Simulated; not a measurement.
# PdGeLi2, PBEsol: a self-consistent calculation at fixed positions

Program: an electronic-structure code (development build), plane waves with its own PAW datasets. The cell is a crystal's, with a point defect. It was generated, and needn't be a real material.

## Input

Lengths are in Å, energies in eV and positions fractional. Keys for the starting density, mixing and convergence are left out.

```yaml
crystal:
  lattice:
    - [0.020567, 3.014639, 2.983807]
    - [3.157557, 0.040502, 2.963873]
    - [3.123658, 2.960806, 0.0744]
  atoms:
    - { symbol: Pd, position: [0.032409, 0.969417, 0.001981] }
    - { symbol: Ge, position: [0.728626, 0.746172, 0.761622] }
    - { symbol: Li, position: [0.511487, 0.475134, 0.499491] }
    - { symbol: Li, position: [0.261879, 0.260723, 0.235874] }
kpoints:
  mp_grid: { grid: [5, 5, 5], shift: [0.0, 0.0, 0.0] }
magnetization:
  spin_polarized: false
scf:
  occupations: { method: cold, width: 0.1975 }
  lower_state_search: "off"
hamiltonian:
  pseudopotentials: { kind: paw }
  xc: pbesol
basis:
  ecutwfc: 420
```

## Result

- Free energy: -11568.2182 eV per cell, -2892.0545 eV per atom (its zero depends on the PAW datasets)
- Energy extrapolated to zero smearing: -11568.2187 eV per cell
- Valence electrons: 38
- k-points at the start of the run: 63
- Spin: not polarised

Electrons near each atom are the smooth valence density's integral over a sphere (radii in Å: Pd 1.40, Ge 1.40, Li 1.40). The spheres may overlap, only waves up to 11 Å⁻¹ are summed, and the values aren't ionic charges.

| Atom | Electrons |
|---|---|
| Pd 1 | 17.43 |
| Ge 2 | 13.07 |
| Li 3 | 3.03 |
| Li 4 | 3.04 |

Long-wave Fourier components of the smooth valence density, as the integral over the cell of the density times exp(-iG·r), in electrons:

| h k l | d, Å | Re | Im |
|---|---|---|---|
| 1 1 1 | 3.527 | 12.0 | -8.93 |
| 1 0 0 | 3.496 | 9.11 | 5.83 |
| 0 1 0 | 3.460 | 10.3 | 10.5 |
| 0 0 1 | 3.409 | 11.7 | 8.13 |
| 0 1 1 | 3.130 | 1.92 | 2.92 |
| 1 0 1 | 2.966 | 1.67 | -3.23 |
| 1 1 0 | 2.935 | 2.02 | -1.22 |
| 1 2 1 | 2.161 | 18.8 | 2.40 |
| 1 -1 0 | 2.158 | 18.2 | -2.67 |
| 1 1 2 | 2.148 | 18.9 | -0.01 |
| 1 0 -1 | 2.122 | 18.3 | -0.32 |
| 2 1 1 | 2.121 | 18.3 | -0.32 |
| 0 1 -1 | 2.054 | 17.8 | 2.27 |
| 1 2 2 | 1.879 | 4.88 | 6.16 |

This state isn't known to be the ground state.
